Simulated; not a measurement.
# SiFe3N, a composed functional: a self-consistent calculation at fixed positions

Program: an electronic-structure code (development build), plane waves with its own PAW datasets. The cell is a known structure type with other elements put in, then strained and with its atoms displaced. It was generated, and needn't be a real material.

## Input

Lengths are in Å, energies in eV and positions fractional. Keys for the starting density, mixing and convergence are left out.

```yaml
crystal:
  lattice:
    - [3.754344, -0.040328, 0.011649]
    - [-0.040328, 3.758268, -0.043848]
    - [0.011649, -0.043848, 3.722359]
  atoms:
    - { symbol: Si, position: [0.959414, 0.005714, 0.998381], spin: 0.0 }
    - { symbol: Fe, position: [0.994733, 0.490055, 0.53054], spin: 4.0 }
    - { symbol: Fe, position: [0.500705, 0.002608, 0.530086], spin: 4.0 }
    - { symbol: Fe, position: [0.497099, 0.52472, 0.983623], spin: 4.0 }
    - { symbol: "N", position: [0.487345, 0.480467, 0.49155], spin: 0.0 }
kpoints:
  mp_grid: { grid: [5, 5, 5], shift: [0, 0, 0] }
magnetization:
  spin_polarized: true
scf:
  occupations: { method: fermi_dirac }
hamiltonian:
  pseudopotentials: { kind: paw }
  xc:
    exchange: hjs_pbesol
    correlation: pbesol
    exx: { coeff: 0.153, omega: 0.282 }
basis:
  ecutwfc: 420
```

## Result

- Free energy: -14363.8591 eV per cell, -2872.7718 eV per atom (its zero depends on the PAW datasets)
- Energy extrapolated to zero smearing: -14363.8247 eV per cell
- Valence electrons: 57
- k-points at the start of the run: 63
- Spin: collinear
- Total spin moment of the cell: about 2.7 μB

Electrons near each atom are the smooth valence density's integral over a sphere (radii in Å: Si 1.40, Fe 1.40, N 1.02). The spheres may overlap, only waves up to 11 Å⁻¹ are summed, and the values aren't ionic charges. The spin moments are the program's own, from other spheres that don't overlap.

| Atom | Electrons | Spin moment, μB |
|---|---|---|
| Si 1 | 3.49 | -0.01 |
| Fe 2 | 16.51 | 2.20 |
| Fe 3 | 16.55 | 2.15 |
| Fe 4 | 16.63 | -1.79 |
| N 5 | 5.36 | 0.01 |

Long-wave Fourier components of the smooth valence density, as its integral over the cell times exp(-iG·r), in electrons:

| h k l | d, Å | Re | Im |
|---|---|---|---|
| 0 1 0 | 3.757 | -14.6 | 0.44 |
| 1 0 0 | 3.754 | -14.9 | 0.42 |
| 0 0 1 | 3.721 | -14.3 | 6.00 |
| 1 -1 0 | 2.684 | -7.15 | 2.13 |
| 0 1 -1 | 2.675 | -6.85 | 3.79 |
| 1 0 1 | 2.651 | -7.06 | -1.04 |
| 1 0 -1 | 2.635 | -6.88 | 0.73 |
| 1 1 0 | 2.627 | -7.08 | -1.46 |
| 0 1 1 | 2.614 | -6.89 | 1.89 |
| 1 -1 1 | 2.199 | 24.5 | -1.09 |
| 1 1 -1 | 2.159 | 24.0 | 1.58 |
| 1 -1 -1 | 2.156 | 24.5 | 4.16 |
| 1 1 1 | 2.134 | 24.3 | -3.58 |
| 0 2 0 | 1.878 | 24.8 | -1.22 |

This state isn't known to be the ground state.
